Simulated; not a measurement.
# V, a composed functional: a self-consistent calculation at fixed positions

Program: an electronic-structure code (development build), plane waves with its own PAW datasets. The cell matches entry 7101267 of the Crystallography Open Database, at 0.993 times its volume per atom.

## Input

Lengths are in Å, energies in eV and positions fractional. Keys for the starting density, mixing and convergence are left out.

```yaml
crystal:
  lattice:
    - [-1.509339, 1.509339, 1.509339]
    - [1.509339, -1.509339, 1.509339]
    - [1.509339, 1.509339, -1.509339]
  atoms:
    - { symbol: V, position: [0.0, 0.0, 0.0] }
kpoints:
  mp_grid: { grid: [8, 8, 8], shift: [0.0, 0.0, 0.0] }
magnetization:
  spin_polarized: false
scf:
  occupations: { method: fermi_dirac }
  lower_state_search: "off"
hamiltonian:
  pseudopotentials: { kind: paw }
  xc: { exchange: r2scan, correlation: pbe }
basis:
  ecutwfc: 500
```

## Result

- Free energy: -2916.7045 eV per cell, -2916.7045 eV per atom (its zero depends on the PAW datasets)
- Energy extrapolated to zero smearing: -2916.6761 eV per cell
- Valence electrons: 13
- k-points at the start of the run: 29
- Spin: not polarised

Electrons near each atom are the smooth valence density's integral over a sphere (radii in Å: V 1.40). The spheres may overlap, only waves up to 11 Å⁻¹ are summed, and the values aren't ionic charges.

| Atom | Electrons |
|---|---|
| V 1 | 12.43 |

Long-wave Fourier components of the smooth valence density, as its integral over the cell times exp(-iG·r), in electrons:

| h k l | d, Å | Re | Im |
|---|---|---|---|
| 1 0 0 | 2.135 | 6.06 | 0.00 |
| 0 0 1 | 2.135 | 6.06 | 0.00 |
| 0 1 0 | 2.135 | 6.06 | 0.00 |
| 0 1 -1 | 2.135 | 6.06 | 0.00 |
| 1 0 -1 | 2.135 | 6.06 | 0.00 |
| 1 -1 0 | 2.135 | 6.06 | 0.00 |
| 1 1 -1 | 1.509 | 3.78 | 0.00 |
| 1 -1 1 | 1.509 | 3.78 | 0.00 |
| 1 -1 -1 | 1.509 | 3.78 | 0.00 |
| 0 1 1 | 1.232 | 2.43 | 0.00 |
| 0 1 -2 | 1.232 | 2.43 | 0.00 |
| 0 2 -1 | 1.232 | 2.43 | 0.00 |
| 1 0 1 | 1.232 | 2.43 | 0.00 |
| 1 1 0 | 1.232 | 2.43 | 0.00 |

This state isn't known to be the ground state.
